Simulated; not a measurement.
# La3Mg3Tl3, a composed functional: a self-consistent calculation at fixed positions

Program: an electronic-structure code (development build), plane waves with its own PAW datasets. The cell matches entry 7222792 of the Crystallography Open Database, at 1.035 times its volume per atom.

## Input

Lengths are in Å, energies in eV and positions fractional. Keys for the starting density, mixing and convergence are left out.

```yaml
crystal:
  lattice:
    - [7.902196, 0.0, 0.0]
    - [-3.951098, 6.843506, 0.0]
    - [0.0, 0.0, 4.832952]
  atoms:
    - { symbol: La, position: [0.42374, 0.0, 0.0] }
    - { symbol: La, position: [0.57626, 0.57626, 0.0] }
    - { symbol: La, position: [0.0, 0.42374, 0.0] }
    - { symbol: Mg, position: [0.7552, 0.0, 0.5] }
    - { symbol: Mg, position: [0.2448, 0.2448, 0.5] }
    - { symbol: Mg, position: [0.0, 0.7552, 0.5] }
    - { symbol: Tl, position: [0.0, 0.0, 0.0] }
    - { symbol: Tl, position: [0.6667, 0.3333, 0.5] }
    - { symbol: Tl, position: [0.3333, 0.6667, 0.5] }
kpoints:
  mp_grid: { grid: [2, 2, 2], shift: [0, 0, 0] }
magnetization:
  spin_polarized: false
scf:
  occupations: { method: fermi_dirac }
hamiltonian:
  pseudopotentials: { kind: paw }
  xc:
    exchange: pbe
    correlation: pbe
    exx: [{ coeff: 0.323, omega: 0.423 }, { coeff: 0.121 }]
basis:
  ecutwfc: 420
```

## Result

The hybrid ran on the mesh above. Its free energy and density were then corrected to a 3×3×4 mesh, by adding the change that a PBE run showed between the two meshes.

- Free energy: -58884.4820 eV per cell, -6542.7202 eV per atom (its zero depends on the PAW datasets)
- Valence electrons: 102
- k-points at the start of the run: 6
- Spin: not polarised

Electrons near each atom are the smooth valence density's integral over a sphere (radii in Å: La 1.40, Mg 1.40, Tl 1.40). The spheres may overlap, only waves up to 11 Å⁻¹ are summed, and the values aren't ionic charges.

| Atom | Electrons |
|---|---|
| La 1 | 8.10 |
| La 2 | 8.10 |
| La 3 | 8.10 |
| Mg 4 | 8.85 |
| Mg 5 | 8.85 |
| Mg 6 | 8.85 |
| Tl 7 | 11.43 |
| Tl 8 | 11.47 |
| Tl 9 | 11.47 |

Long-wave Fourier components of the smooth valence density, as its integral over the cell times exp(-iG·r), in electrons:

| h k l | d, Å | Re | Im |
|---|---|---|---|
| 0 1 0 | 6.843 | 2.88 | 0.00 |
| 1 0 0 | 6.843 | 2.88 | 0.00 |
| 1 -1 0 | 6.843 | 2.87 | 0.00 |
| 0 0 1 | 4.833 | -14.3 | 0.00 |
| 1 1 0 | 3.951 | 12.6 | 5.25 |
| 1 -2 0 | 3.951 | 12.6 | 5.25 |
| 2 -1 0 | 3.951 | 12.6 | -5.25 |
| 0 1 1 | 3.948 | 4.90 | 0.00 |
| 0 1 -1 | 3.948 | 4.90 | 0.00 |
| 1 0 1 | 3.948 | 4.90 | 0.00 |
| 1 0 -1 | 3.948 | 4.90 | 0.00 |
| 1 -1 1 | 3.948 | 4.91 | 0.00 |
| 1 -1 -1 | 3.948 | 4.91 | 0.00 |
| 0 2 0 | 3.422 | 2.73 | 0.00 |

This state isn't known to be the ground state.
